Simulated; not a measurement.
# RhLiO2, a composed functional: a self-consistent calculation at fixed positions

Program: an electronic-structure code (development build), plane waves with its own PAW datasets. The cell matches entry 1008161 of the Crystallography Open Database, at 0.977 times its volume per atom.

## Input

Lengths are in Å, energies in eV and positions fractional. Keys for the starting density, mixing and convergence are left out.

```yaml
crystal:
  lattice:
    - [2.996475, 0.0, 0.0]
    - [-1.498238, 2.595027, 0.0]
    - [-1.498238, 0.865009, 4.729539]
  atoms:
    - { symbol: Rh, position: [0.0, 0.0, 0.0], spin: 1.0 }
    - { symbol: Li, position: [0.5, 0.5, 0.5] }
    - { symbol: O, position: [0.25, 0.75, 0.75] }
    - { symbol: O, position: [0.75, 0.25, 0.25] }
kpoints:
  mp_grid: { grid: [4, 4, 2], shift: [0, 0, 0] }
magnetization:
  spin_polarized: true
scf:
  occupations: { method: fermi_dirac, width: 0.1088 }
hamiltonian:
  pseudopotentials: { kind: paw }
  xc:
    exchange: hjs_pbesol
    correlation: pbesol
    exx: { coeff: 0.306, omega: 0.239 }
basis:
  ecutwfc: 420
```

## Result

The hybrid ran on the mesh above. Its free energy and density were then corrected to a 7×7×4 mesh, by adding the change that a PBEsol run showed between the two meshes.

- Free energy: -7692.7335 eV per cell, -1923.1834 eV per atom (its zero depends on the PAW datasets)
- Valence electrons: 32
- k-points at the start of the run: 14
- Spin: collinear, with every site's spin moment under 0.01 μB

Electrons near each atom are the smooth valence density's integral over a sphere (radii in Å: Rh 1.40, Li 1.40, O 0.95). The spheres may overlap, only waves up to 11 Å⁻¹ are summed, and the values aren't ionic charges.

| Atom | Electrons |
|---|---|
| Rh 1 | 16.48 |
| Li 2 | 3.42 |
| O 3 | 5.70 |
| O 4 | 5.70 |

Long-wave Fourier components of the smooth valence density, as its integral over the cell times exp(-iG·r), in electrons:

| h k l | d, Å | Re | Im |
|---|---|---|---|
| 0 0 1 | 4.729 | 11.4 | 0.00 |
| 1 -1 -1 | 2.553 | 7.43 | 0.00 |
| 0 1 0 | 2.553 | 7.43 | 0.00 |
| 1 0 0 | 2.553 | 7.43 | 0.00 |
| 1 -1 0 | 2.437 | 2.77 | 0.00 |
| 0 1 1 | 2.437 | 2.77 | 0.00 |
| 1 0 -1 | 2.437 | 2.77 | 0.00 |
| 0 0 2 | 2.365 | 2.74 | 0.00 |
| 0 1 -1 | 2.094 | 15.0 | 0.00 |
| 1 0 1 | 2.094 | 15.0 | 0.00 |
| 1 -1 -2 | 2.094 | 15.0 | 0.00 |
| 1 -1 1 | 1.915 | 4.86 | 0.00 |
| 0 1 2 | 1.915 | 4.86 | 0.00 |
| 1 0 -2 | 1.915 | 4.86 | 0.00 |

This state isn't known to be the ground state.
